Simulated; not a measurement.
# Ba3In2O6, PBE: a self-consistent calculation at fixed positions

Program: an electronic-structure code (development build), plane waves with its own PAW datasets. The cell is a slab in vacuum. It was generated, and needn't be a real material.

## Input

Lengths are in Å, energies in eV and positions fractional. Keys for the starting density, mixing and convergence are left out.

```yaml
crystal:
  lattice:
    - [11.329686, 0.0, 0.0]
    - [0.782386, -4.118242, 0.0]
    - [0.0, 0.0, 20.69516317]
  atoms:
    - { symbol: Ba, position: [0.04292, 0.44714, 0.53125538] }
    - { symbol: Ba, position: [0.405072, 0.284963, 0.49772384] }
    - { symbol: Ba, position: [0.692243, 0.619559, 0.5632168] }
    - { symbol: In, position: [0.819877, 0.132521, 0.45442764] }
    - { symbol: In, position: [0.211076, 0.90176, 0.41072399] }
    - { symbol: O, position: [0.873744, 0.045708, 0.54828024] }
    - { symbol: O, position: [0.84262, 0.575365, 0.44956366] }
    - { symbol: O, position: [0.199021, 0.93331, 0.51328621] }
    - { symbol: O, position: [0.17506, 0.401648, 0.41922833] }
    - { symbol: O, position: [0.626112, 0.20499, 0.47158127] }
    - { symbol: O, position: [0.475037, 0.745475, 0.58927601] }
kpoints:
  mp_grid: { grid: [2, 5, 1], shift: [0.5, 0.5, 0.0] }
magnetization:
  spin_polarized: false
scf:
  occupations: { method: fermi_dirac }
  lower_state_search: "off"
hamiltonian:
  pseudopotentials: { kind: paw }
  xc: pbe
efield:
  axis: 3
  dipole_correction: true
basis:
  ecutwfc: 420
```

## Result

- Free energy: -32450.4881 eV per cell, -2950.0444 eV per atom (its zero depends on the PAW datasets)
- Energy extrapolated to zero smearing: -32450.3772 eV per cell
- Valence electrons: 92
- k-points at the start of the run: 5
- Spin: not polarised

Electrons near each atom are the smooth valence density's integral over a sphere (radii in Å: Ba 1.40, In 1.40, O 0.95). The spheres may overlap, only waves up to 11 Å⁻¹ are summed, and the values aren't ionic charges.

| Atom | Electrons |
|---|---|
| Ba 1 | 7.38 |
| Ba 2 | 7.35 |
| Ba 3 | 7.40 |
| In 4 | 11.76 |
| In 5 | 11.52 |
| O 6 | 5.59 |
| O 7 | 5.63 |
| O 8 | 5.55 |
| O 9 | 5.55 |
| O 10 | 5.54 |
| O 11 | 5.42 |

Long-wave Fourier components of the smooth valence density, as its integral over the cell times exp(-iG·r), in electrons:

| h k l | d, Å | Re | Im |
|---|---|---|---|
| 0 0 1 | 20.695 | -84.9 | -5.27 |
| 1 0 0 | 11.131 | 8.02 | 1.77 |
| 0 0 2 | 10.348 | 65.9 | 8.95 |
| 1 0 1 | 9.803 | -14.1 | -8.79 |
| 1 0 -1 | 9.803 | -1.36 | 3.04 |
| 1 0 2 | 7.579 | 16.4 | 15.0 |
| 1 0 -2 | 7.579 | -2.95 | -4.00 |
| 0 0 3 | 6.898 | -40.8 | -10.2 |
| 1 0 3 | 5.864 | -13.5 | -17.4 |
| 1 0 -3 | 5.864 | 3.32 | 1.48 |
| 2 0 0 | 5.565 | -17.7 | 0.47 |
| 2 0 1 | 5.374 | 13.9 | 9.73 |
| 2 0 -1 | 5.374 | 18.0 | -12.1 |
| 0 0 4 | 5.174 | 16.4 | 8.97 |

This state isn't known to be the ground state.
